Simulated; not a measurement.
# O4CaSbLi2, r2SCAN: a self-consistent calculation at fixed positions

Program: an electronic-structure code (development build), plane waves with its own PAW datasets. The cell is a known structure type with other elements put in, at an estimated volume. It was generated, and needn't be a real material.

## Input

Lengths are in Å, energies in eV and positions fractional. Keys for the starting density, mixing and convergence are left out.

```yaml
crystal:
  lattice:
    - [-2.698721, 2.698721, 3.461985]
    - [2.698721, -2.698721, 3.461985]
    - [2.698721, 2.698721, -3.461985]
  atoms:
    - { symbol: O, position: [0.348, 0.348, 0.398] }
    - { symbol: O, position: [0.652, 0.05, 0.0] }
    - { symbol: O, position: [0.95, 0.95, 0.602] }
    - { symbol: O, position: [0.05, 0.652, 0.0] }
    - { symbol: Ca, position: [0.5, 0.5, 0.0] }
    - { symbol: Sb, position: [0.0, 0.0, 0.0] }
    - { symbol: Li, position: [0.75, 0.25, 0.5] }
    - { symbol: Li, position: [0.25, 0.75, 0.5] }
kpoints:
  mp_grid: { grid: [4, 4, 5], shift: [0.0, 0.0, 0.5] }
magnetization:
  spin_polarized: false
scf:
  occupations: { method: fermi_dirac }
  lower_state_search: "off"
hamiltonian:
  pseudopotentials: { kind: paw }
  xc: r2scan
basis:
  ecutwfc: 500
```

## Result

- Free energy: -11010.0344 eV per cell, -1376.2543 eV per atom (its zero depends on the PAW datasets)
- Energy extrapolated to zero smearing: -11010.0015 eV per cell
- Valence electrons: 55
- k-points at the start of the run: 27
- Spin: not polarised

Electrons near each atom are the smooth valence density's integral over a sphere (radii in Å: O 0.95, Ca 1.40, Sb 1.40, Li 1.40). The spheres may overlap, only waves up to 11 Å⁻¹ are summed, and the values aren't ionic charges.

| Atom | Electrons |
|---|---|
| O 1 | 5.80 |
| O 2 | 5.80 |
| O 3 | 5.80 |
| O 4 | 5.80 |
| Ca 5 | 8.36 |
| Sb 6 | 14.61 |
| Li 7 | 3.21 |
| Li 8 | 3.21 |

Long-wave Fourier components of the smooth valence density, as its integral over the cell times exp(-iG·r), in electrons:

| h k l | d, Å | Re | Im |
|---|---|---|---|
| 0 1 0 | 4.257 | 7.88 | 0.00 |
| 0 1 -1 | 4.257 | 7.88 | 0.00 |
| 1 0 0 | 4.257 | 7.88 | 0.00 |
| 1 0 -1 | 4.257 | 7.88 | 0.00 |
| 0 0 1 | 3.817 | 14.8 | 0.00 |
| 1 -1 0 | 3.817 | 14.8 | 0.00 |
| 1 1 -1 | 3.462 | 5.95 | 0.00 |
| 1 -1 -1 | 2.699 | 3.05 | 0.00 |
| 1 -1 1 | 2.699 | 3.05 | 0.00 |
| 0 2 -1 | 2.564 | 15.5 | -14.0 |
| 1 1 0 | 2.564 | 15.5 | 14.0 |
| 1 1 -2 | 2.564 | 15.5 | 14.0 |
| 2 0 -1 | 2.564 | 15.5 | -14.0 |
| 0 1 1 | 2.279 | 0.41 | 6.60 |

This state isn't known to be the ground state.
